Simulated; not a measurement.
# Zn6Ge3La2, PBEsol with spin-orbit coupling: a self-consistent calculation at fixed positions

Program: an electronic-structure code (development build), plane waves with its own PAW datasets. The cell is strained, with displaced atoms. It was generated, and needn't be a real material.

## Input

Lengths are in Å, energies in eV and positions fractional. Keys for the starting density, mixing and convergence are left out.

```yaml
crystal:
  lattice:
    - [7.30723, 0.076697, 0.470668]
    - [-3.587193, 6.642929, -0.351388]
    - [0.253357, -0.072136, 3.933278]
  atoms:
    - { symbol: Zn, position: [0.208504, 0.023299, 0.011783] }
    - { symbol: Zn, position: [0.803177, 0.787251, 0.037439] }
    - { symbol: Zn, position: [0.987752, 0.179442, 0.94211] }
    - { symbol: Ge, position: [0.367086, 0.993988, 0.464825] }
    - { symbol: Ge, position: [0.680507, 0.655726, 0.444538] }
    - { symbol: Ge, position: [0.994224, 0.333113, 0.485458] }
    - { symbol: La, position: [0.319831, 0.682212, 0.96738] }
    - { symbol: La, position: [0.677745, 0.354278, 0.040222] }
    - { symbol: Zn, position: [0.66714, 0.011549, 0.502749] }
    - { symbol: Zn, position: [0.292153, 0.245652, 0.492476] }
    - { symbol: Zn, position: [0.054427, 0.693075, 0.457087] }
kpoints:
  mp_grid: { grid: [3, 3, 5], shift: [0.5, 0.0, 0.0] }
magnetization:
  noncollinear: true
  spin_orbit: true
scf:
  occupations: { method: fermi_dirac }
hamiltonian:
  pseudopotentials: { kind: paw_fr }
  xc: pbesol
basis:
  ecutwfc: 420
```

## Result

- Free energy: -44778.1999 eV per cell, -4070.7454 eV per atom (its zero depends on the PAW datasets)
- Energy extrapolated to zero smearing: -44778.1522 eV per cell
- Valence electrons: 136
- k-points at the start of the run: 23
- Spin: spinor wavefunctions, with every site's spin moment under 0.01 μB

Electrons near each atom are the smooth valence density's integral over a sphere (radii in Å: Zn 1.40, Ge 1.40, La 1.40). The spheres may overlap, only waves up to 11 Å⁻¹ are summed, and the values aren't ionic charges.

| Atom | Electrons |
|---|---|
| Zn 1 | 11.78 |
| Zn 2 | 12.13 |
| Zn 3 | 11.73 |
| Ge 4 | 13.75 |
| Ge 5 | 13.79 |
| Ge 6 | 13.40 |
| La 7 | 8.39 |
| La 8 | 8.41 |
| Zn 9 | 11.58 |
| Zn 10 | 11.68 |
| Zn 11 | 11.61 |

Long-wave Fourier components of the smooth valence density, as its integral over the cell times exp(-iG·r), in electrons:

| h k l | d, Å | Re | Im |
|---|---|---|---|
| 0 1 0 | 6.677 | 15.9 | -1.30 |
| 1 0 0 | 6.444 | 10.7 | -1.61 |
| 1 -1 0 | 6.315 | 4.04 | -4.81 |
| 0 0 1 | 3.907 | -21.3 | -9.91 |
| 1 1 0 | 3.836 | -22.2 | -21.1 |
| 1 -2 0 | 3.755 | -17.4 | -8.38 |
| 2 -1 0 | 3.630 | -16.9 | 22.0 |
| 1 -1 1 | 3.534 | 5.68 | -1.87 |
| 1 0 1 | 3.493 | 12.2 | 4.61 |
| 0 1 -1 | 3.429 | -3.04 | 0.41 |
| 0 2 0 | 3.338 | -15.0 | -11.9 |
| 0 1 1 | 3.318 | 11.1 | 3.88 |
| 2 0 0 | 3.222 | -14.1 | -3.36 |
| 1 0 -1 | 3.207 | 5.70 | -0.07 |

This state isn't known to be the ground state.
